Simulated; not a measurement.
# Na6P2, r2SCAN: a self-consistent calculation at fixed positions

Program: an electronic-structure code (development build), plane waves with its own PAW datasets. The cell is a slab in vacuum. It was generated, and needn't be a real material.

## Input

Lengths are in Å, energies in eV and positions fractional. Keys for the starting density, mixing and convergence are left out.

```yaml
crystal:
  lattice:
    - [4.860442, 0.0, 0.0]
    - [0.247025, 8.43951, 0.0]
    - [0.0, 0.0, 20.01789185]
  atoms:
    - { symbol: Na, position: [0.29906, 0.244553, 0.49933485] }
    - { symbol: Na, position: [0.305269, 0.769492, 0.51050049] }
    - { symbol: Na, position: [0.776244, 0.595173, 0.57168494] }
    - { symbol: Na, position: [0.747676, 0.066546, 0.45834435] }
    - { symbol: Na, position: [0.774446, 0.918731, 0.57315635] }
    - { symbol: Na, position: [0.705001, 0.418083, 0.45608956] }
    - { symbol: P, position: [0.807605, 0.253547, 0.57537986] }
    - { symbol: P, position: [0.739269, 0.747268, 0.42462014] }
kpoints:
  mp_grid: { grid: [4, 2, 1], shift: [0.0, 0.5, 0.0] }
magnetization:
  spin_polarized: false
scf:
  occupations: { method: fermi_dirac }
  lower_state_search: "off"
hamiltonian:
  pseudopotentials: { kind: paw }
  xc: r2scan
efield:
  axis: 3
  dipole_correction: true
basis:
  ecutwfc: 500
```

## Result

- Free energy: -10447.4278 eV per cell, -1305.9285 eV per atom (its zero depends on the PAW datasets)
- Energy extrapolated to zero smearing: -10447.3828 eV per cell
- Valence electrons: 64
- k-points at the start of the run: 4
- Spin: not polarised

Electrons near each atom are the smooth valence density's integral over a sphere (radii in Å: Na 1.40, P 1.39). The spheres may overlap, only waves up to 11 Å⁻¹ are summed, and the values aren't ionic charges.

| Atom | Electrons |
|---|---|
| Na 1 | 8.33 |
| Na 2 | 8.33 |
| Na 3 | 8.28 |
| Na 4 | 8.37 |
| Na 5 | 8.30 |
| Na 6 | 8.34 |
| P 7 | 4.22 |
| P 8 | 4.12 |

Long-wave Fourier components of the smooth valence density, as its integral over the cell times exp(-iG·r), in electrons:

| h k l | d, Å | Re | Im |
|---|---|---|---|
| 0 0 1 | 20.018 | -59.7 | 3.63 |
| 0 0 2 | 10.009 | 48.0 | -5.87 |
| 0 1 0 | 8.440 | 1.90 | 1.22 |
| 0 1 1 | 7.777 | -3.75 | -0.31 |
| 0 1 -1 | 7.777 | 0.06 | -0.87 |
| 0 0 3 | 6.673 | -32.5 | 5.85 |
| 0 1 2 | 6.452 | 5.93 | -1.57 |
| 0 1 -2 | 6.452 | -2.52 | -0.62 |
| 0 1 3 | 5.234 | -8.44 | 3.83 |
| 0 1 -3 | 5.234 | 5.38 | 2.80 |
| 0 0 4 | 5.005 | 17.0 | -3.45 |
| 1 0 0 | 4.858 | -3.68 | 22.8 |
| 1 0 1 | 4.721 | 1.84 | -17.6 |
| 1 0 -1 | 4.721 | 6.06 | -21.9 |

This state isn't known to be the ground state.
